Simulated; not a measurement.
# IP4O6K, PBEsol: a self-consistent calculation at fixed positions

Program: an electronic-structure code (development build), plane waves with its own PAW datasets. The cell is a known structure type with other elements put in, then strained and with its atoms displaced. It was generated, and needn't be a real material.

## Input

Lengths are in Å, energies in eV and positions fractional. Keys for the starting density, mixing and convergence are left out.

```yaml
crystal:
  lattice:
    - [2.401436, 4.441451, 0.056543]
    - [-2.656441, 4.588678, -0.064773]
    - [0.210632, -0.00825, 8.878358]
  atoms:
    - { symbol: I, position: [0.999858, 0.998374, 0.998182] }
    - { symbol: P, position: [0.33087, 0.332282, 0.213721] }
    - { symbol: P, position: [0.669777, 0.671804, 0.211663] }
    - { symbol: P, position: [0.332761, 0.329652, 0.78217] }
    - { symbol: P, position: [0.664694, 0.665857, 0.789565] }
    - { symbol: O, position: [0.501474, 0.499522, 0.321936] }
    - { symbol: O, position: [0.501489, 0.999086, 0.320792] }
    - { symbol: O, position: [0.001594, 0.498818, 0.324547] }
    - { symbol: O, position: [0.999512, 0.500917, 0.678113] }
    - { symbol: O, position: [0.50475, 0.999571, 0.67987] }
    - { symbol: O, position: [0.493767, 0.503803, 0.676048] }
    - { symbol: K, position: [0.000242, 0.000511, 0.501642] }
kpoints:
  mp_grid: { grid: [4, 4, 2], shift: [0.5, 0.0, 0.5] }
magnetization:
  spin_polarized: false
scf:
  occupations: { method: fermi_dirac }
  lower_state_search: "off"
hamiltonian:
  pseudopotentials: { kind: paw }
  xc: pbesol
total_charge: -2
basis:
  ecutwfc: 420
```

## Result

- Free energy: -15259.5665 eV per cell, -1271.6305 eV per atom (its zero depends on the PAW datasets)
- Energy extrapolated to zero smearing: -15259.4626 eV per cell
- Valence electrons: 84
- k-points at the start of the run: 16
- Spin: not polarised

Electrons near each atom are the smooth valence density's integral over a sphere (radii in Å: I 1.40, P 1.39, O 0.95, K 1.40). The spheres may overlap, only waves up to 11 Å⁻¹ are summed, and the values aren't ionic charges.

| Atom | Electrons |
|---|---|
| I 1 | 15.15 |
| P 2 | 5.79 |
| P 3 | 5.68 |
| P 4 | 5.95 |
| P 5 | 5.67 |
| O 6 | 5.74 |
| O 7 | 5.79 |
| O 8 | 5.84 |
| O 9 | 5.85 |
| O 10 | 5.80 |
| O 11 | 5.76 |
| K 12 | 7.85 |

Long-wave Fourier components of the smooth valence density, as its integral over the cell times exp(-iG·r), in electrons:

| h k l | d, Å | Re | Im |
|---|---|---|---|
| 0 0 1 | 8.871 | -3.41 | 0.29 |
| 0 1 0 | 4.516 | 3.32 | 0.26 |
| 1 1 0 | 4.509 | 3.04 | 0.33 |
| 0 0 2 | 4.435 | -9.68 | 0.13 |
| 1 0 0 | 4.301 | 3.24 | 0.00 |
| 0 1 -1 | 4.096 | 9.71 | 0.05 |
| 1 1 1 | 4.020 | 9.11 | 0.20 |
| 1 1 -1 | 4.019 | 9.32 | -0.34 |
| 0 1 1 | 3.957 | 9.48 | 0.38 |
| 1 0 1 | 3.933 | 9.32 | 0.31 |
| 1 0 -1 | 3.810 | 9.06 | -0.02 |
| 0 1 -2 | 3.234 | 24.5 | -0.04 |
| 1 1 2 | 3.163 | 25.0 | -0.06 |
| 1 1 -2 | 3.162 | 24.4 | -0.15 |

This state isn't known to be the ground state.
